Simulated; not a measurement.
# KF3Os, PBE0: a self-consistent calculation at fixed positions

Program: an electronic-structure code (development build), plane waves with its own PAW datasets. The cell is a known structure type with other elements put in, then strained and with its atoms displaced. It was generated, and needn't be a real material.

## Input

Lengths are in Å, energies in eV and positions fractional. Keys for the starting density, mixing and convergence are left out.

```yaml
crystal:
  lattice:
    - [4.186983, 0.024072, -0.062276]
    - [0.024072, 4.127452, 0.017012]
    - [-0.062276, 0.017012, 4.071186]
  atoms:
    - { symbol: K, position: [0.01041, 0.009264, 0.004235], spin: 0.0 }
    - { symbol: F, position: [0.993567, 0.493301, 0.50209], spin: 0.0 }
    - { symbol: F, position: [0.502726, 0.999587, 0.481892], spin: 0.0 }
    - { symbol: F, position: [0.492547, 0.504263, 0.999332], spin: 0.0 }
    - { symbol: Os, position: [0.512196, 0.508324, 0.515068], spin: 2.0 }
kpoints:
  mp_grid: { grid: [3, 3, 3], shift: [0, 0, 0] }
magnetization:
  spin_polarized: true
scf:
  occupations: { method: fermi_dirac }
hamiltonian:
  pseudopotentials: { kind: paw }
  xc: pbe0
basis:
  ecutwfc: 420
```

## Result

The hybrid ran on the mesh above. Its free energy and density were then corrected to a 4×4×5 mesh, by adding the change that a PBE run showed between the two meshes.

- Free energy: -15345.4432 eV per cell, -3069.0886 eV per atom (its zero depends on the PAW datasets)
- Valence electrons: 46
- k-points at the start of the run: 14
- Spin: collinear, with every site's spin moment under 0.01 μB

Electrons near each atom are the smooth valence density's integral over a sphere (radii in Å: K 1.40, F 0.96, Os 1.40). The spheres may overlap, only waves up to 11 Å⁻¹ are summed, and the values aren't ionic charges.

| Atom | Electrons |
|---|---|
| K 1 | 7.82 |
| F 2 | 6.79 |
| F 3 | 6.80 |
| F 4 | 6.82 |
| Os 5 | 15.04 |

Long-wave Fourier components of the smooth valence density, as its integral over the cell times exp(-iG·r), in electrons:

| h k l | d, Å | Re | Im |
|---|---|---|---|
| 1 0 0 | 4.185 | -11.5 | 0.55 |
| 0 1 0 | 4.127 | -11.5 | 0.15 |
| 0 0 1 | 4.070 | -11.3 | 0.33 |
| 1 0 -1 | 2.963 | 8.53 | -1.27 |
| 1 1 0 | 2.956 | 8.42 | -2.05 |
| 1 -1 0 | 2.921 | 8.36 | 0.26 |
| 0 1 1 | 2.910 | 8.26 | -2.07 |
| 0 1 -1 | 2.885 | 8.25 | 1.29 |
| 1 0 1 | 2.875 | 8.01 | -1.85 |
| 1 1 -1 | 2.409 | 11.1 | -0.21 |
| 1 -1 -1 | 2.405 | 11.1 | -0.68 |
| 1 1 1 | 2.375 | 11.2 | 1.90 |
| 1 -1 1 | 2.343 | 11.0 | 1.44 |
| 2 0 0 | 2.093 | 21.2 | -0.68 |

This state isn't known to be the ground state.
